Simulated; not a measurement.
# N2SbTh2, B3LYP: a self-consistent calculation at fixed positions

Program: an electronic-structure code (development build), plane waves with its own PAW datasets. The cell is strained, with displaced atoms. It was generated, and needn't be a real material.

## Input

Lengths are in Å, energies in eV and positions fractional. Keys for the starting density, mixing and convergence are left out.

```yaml
crystal:
  lattice:
    - [0.086938, 4.064106, -0.018742]
    - [4.091329, 0.086938, -0.078066]
    - [2.219951, 2.106929, -6.808047]
  atoms:
    - { symbol: "N", position: [0.282236, 0.706651, 0.481494] }
    - { symbol: "N", position: [0.772267, 0.23023, 0.487129] }
    - { symbol: Sb, position: [0.025386, 0.986351, 0.01165] }
    - { symbol: Th, position: [0.400952, 0.291948, 0.307302] }
    - { symbol: Th, position: [0.622103, 0.628914, 0.721408] }
kpoints:
  mp_grid: { grid: [3, 3, 2], shift: [0, 0, 0] }
magnetization:
  spin_polarized: false
scf:
  occupations: { method: fermi_dirac, width: 0.1013 }
hamiltonian:
  pseudopotentials: { kind: paw }
  xc: b3lyp
basis:
  ecutwfc: 420
```

## Result

The hybrid ran on the mesh above. Its free energy and density were then corrected to a 5×5×3 mesh, by adding the change that a BLYP run showed between the two meshes.

- Free energy: -33770.2115 eV per cell, -6754.0423 eV per atom (its zero depends on the PAW datasets)
- Valence electrons: 49
- k-points at the start of the run: 10
- Spin: not polarised

Electrons near each atom are the smooth valence density's integral over a sphere (radii in Å: N 1.02, Sb 1.40, Th 1.40). The spheres may overlap, only waves up to 11 Å⁻¹ are summed, and the values aren't ionic charges.

| Atom | Electrons |
|---|---|
| N 1 | 4.86 |
| N 2 | 4.87 |
| Sb 3 | 13.25 |
| Th 4 | 8.65 |
| Th 5 | 8.41 |

Long-wave Fourier components of the smooth valence density, as its integral over the cell times exp(-iG·r), in electrons:

| h k l | d, Å | Re | Im |
|---|---|---|---|
| 0 0 1 | 6.756 | -1.24 | -1.53 |
| 0 1 1 | 3.953 | 3.33 | -0.92 |
| 1 0 1 | 3.898 | 6.02 | -1.68 |
| 1 0 0 | 3.881 | 1.55 | -1.10 |
| 0 1 0 | 3.871 | 4.69 | -0.67 |
| 0 0 2 | 3.378 | 9.29 | 1.61 |
| 0 1 2 | 3.085 | 15.4 | -0.32 |
| 1 0 2 | 3.028 | 16.1 | -4.62 |
| 1 0 -1 | 3.004 | 15.5 | -0.82 |
| 0 1 -1 | 2.970 | 15.9 | 3.82 |
| 1 1 1 | 2.944 | 9.11 | -1.55 |
| 1 -1 0 | 2.821 | 7.85 | -1.60 |
| 1 1 2 | 2.732 | 12.1 | -0.37 |
| 1 1 0 | 2.666 | 13.2 | -0.56 |

This state isn't known to be the ground state.
